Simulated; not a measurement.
# I4Al2Hg, PBE: a self-consistent calculation at fixed positions

Program: an electronic-structure code (development build), plane waves with its own PAW datasets. The cell is a known structure type with other elements put in, then strained and with its atoms displaced. It was generated, and needn't be a real material.

## Input

Lengths are in Å, energies in eV and positions fractional. Keys for the starting density, mixing and convergence are left out.

```yaml
crystal:
  lattice:
    - [0.031436, 6.503363, 0.011867]
    - [6.443071, 0.031436, 0.035985]
    - [3.203816, 3.256373, -6.083147]
  atoms:
    - { symbol: I, position: [0.403864, 0.40743, 0.732925] }
    - { symbol: I, position: [0.604297, 0.13482, 0.262551] }
    - { symbol: I, position: [0.869362, 0.879842, 0.72341] }
    - { symbol: I, position: [0.141682, 0.596819, 0.277473] }
    - { symbol: Al, position: [0.744363, 0.241269, 0.513784] }
    - { symbol: Al, position: [0.507795, 0.494887, 0.00558] }
    - { symbol: Hg, position: [0.981161, 0.98961, 0.012258] }
kpoints:
  mp_grid: { grid: [3, 3, 3], shift: [0.5, 0.5, 0.0] }
magnetization:
  spin_polarized: false
scf:
  occupations: { method: fermi_dirac }
  lower_state_search: "off"
hamiltonian:
  pseudopotentials: { kind: paw }
  xc: pbe
basis:
  ecutwfc: 420
```

## Result

- Free energy: -44938.9470 eV per cell, -6419.8496 eV per atom (its zero depends on the PAW datasets)
- Energy extrapolated to zero smearing: -44938.8654 eV per cell
- Valence electrons: 94
- k-points at the start of the run: 14
- Spin: not polarised

Electrons near each atom are the smooth valence density's integral over a sphere (radii in Å: I 1.40, Al 1.40, Hg 1.40). The spheres may overlap, only waves up to 11 Å⁻¹ are summed, and the values aren't ionic charges.

| Atom | Electrons |
|---|---|
| I 1 | 15.13 |
| I 2 | 15.16 |
| I 3 | 15.16 |
| I 4 | 15.12 |
| Al 5 | 2.01 |
| Al 6 | 1.99 |
| Hg 7 | 18.68 |

Long-wave Fourier components of the smooth valence density, as its integral over the cell times exp(-iG·r), in electrons:

| h k l | d, Å | Re | Im |
|---|---|---|---|
| 0 0 1 | 6.107 | 9.90 | -1.31 |
| 1 0 0 | 5.749 | 11.0 | 3.86 |
| 1 0 1 | 5.732 | 9.91 | -0.25 |
| 0 1 0 | 5.724 | 11.8 | -1.33 |
| 0 1 1 | 5.673 | 12.0 | 0.79 |
| 1 1 1 | 4.599 | 16.8 | 1.53 |
| 1 -1 0 | 4.555 | 16.9 | 3.09 |
| 1 1 0 | 3.692 | 18.8 | 49.0 |
| 1 -1 1 | 3.660 | 15.8 | 44.8 |
| 1 1 2 | 3.656 | 13.9 | -45.3 |
| 1 -1 -1 | 3.642 | 15.7 | -44.4 |
| 0 1 -1 | 3.459 | 17.2 | 1.17 |
| 1 0 -1 | 3.456 | 15.8 | 1.99 |
| 1 0 2 | 3.445 | 20.6 | 0.68 |

This state isn't known to be the ground state.
